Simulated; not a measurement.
# F6Cr2K2, r2SCAN +U: a self-consistent calculation at fixed positions

Program: an electronic-structure code (development build), plane waves with its own PAW datasets. The cell is a slab in vacuum. It was generated, and needn't be a real material.

## Input

Lengths are in Å, energies in eV and positions fractional. Keys for the starting density, mixing and convergence are left out.

```yaml
crystal:
  lattice:
    - [5.841817, 0.0, 0.0]
    - [-0.196998, -5.896802, 0.0]
    - [0.0, 0.0, 19.58299935]
  atoms:
    - { symbol: F, position: [0.173875, 0.382773, 0.5509447] }
    - { symbol: F, position: [0.655362, 0.871359, 0.55903253] }
    - { symbol: Cr, position: [0.924826, 0.130204, 0.56595004], spin: 3.0 }
    - { symbol: Cr, position: [0.386192, 0.65328, 0.54502447], spin: 3.0 }
    - { symbol: K, position: [0.389554, 0.130329, 0.44794202] }
    - { symbol: K, position: [0.890521, 0.604717, 0.44547375] }
    - { symbol: F, position: [0.406749, 0.591736, 0.43404996] }
    - { symbol: F, position: [0.149386, 0.869335, 0.54902853] }
    - { symbol: F, position: [0.845263, 0.146848, 0.44735298] }
    - { symbol: F, position: [0.638502, 0.435041, 0.54339213] }
kpoints:
  mp_grid: { grid: [3, 3, 1], shift: [0.5, 0.0, 0.0] }
magnetization:
  spin_polarized: true
scf:
  occupations: { method: gaussian, width: 0.1677 }
hamiltonian:
  pseudopotentials: { kind: paw }
  xc: r2scan
  hubbard:
    projectors: all-electron-ortho-atomic
    sites: [{ species: Cr, l: d, u_eff: 6.64 }]
efield:
  axis: 3
  dipole_correction: true
basis:
  ecutwfc: 500
```

## Result

- Free energy: -14714.2820 eV per cell, -1471.4282 eV per atom (its zero depends on the PAW datasets)
- Energy extrapolated to zero smearing: -14714.2820 eV per cell
- Valence electrons: 88
- k-points at the start of the run: 5
- Spin: collinear
- Total spin moment of the cell: about 8.0 μB

Electrons near each atom are the smooth valence density's integral over a sphere (radii in Å: F 0.96, Cr 1.40, K 1.40). The spheres may overlap, only waves up to 11 Å⁻¹ are summed, and the values aren't ionic charges. The spin moments are the program's own, from other spheres that don't overlap.

| Atom | Electrons | Spin moment, μB |
|---|---|---|
| F 1 | 6.78 | -0.01 |
| F 2 | 6.75 | -0.01 |
| Cr 3 | 12.66 | 3.23 |
| Cr 4 | 13.40 | 3.03 |
| K 5 | 7.81 | 0.00 |
| K 6 | 7.82 | 0.00 |
| F 7 | 6.71 | 0.02 |
| F 8 | 6.79 | 0.00 |
| F 9 | 6.69 | 0.01 |
| F 10 | 6.75 | -0.02 |

Long-wave Fourier components of the smooth valence density, as its integral over the cell times exp(-iG·r), in electrons:

| h k l | d, Å | Re | Im |
|---|---|---|---|
| 0 0 1 | 19.583 | -82.1 | 7.23 |
| 0 0 2 | 9.791 | 65.7 | -13.4 |
| 0 0 3 | 6.528 | -42.1 | 17.9 |
| 0 1 0 | 5.897 | -3.12 | 1.19 |
| 1 0 0 | 5.839 | -1.40 | -1.23 |
| 0 1 1 | 5.646 | 2.33 | 1.20 |
| 0 1 -1 | 5.646 | 4.10 | -3.75 |
| 1 0 1 | 5.595 | 2.09 | 3.66 |
| 1 0 -1 | 5.595 | 1.09 | -0.90 |
| 0 1 2 | 5.051 | -1.48 | -2.59 |
| 0 1 -2 | 5.051 | -5.39 | 5.57 |
| 1 0 2 | 5.015 | -3.30 | -5.55 |
| 1 0 -2 | 5.015 | -0.84 | 2.05 |
| 0 0 4 | 4.896 | 15.8 | -20.1 |

This state isn't known to be the ground state.
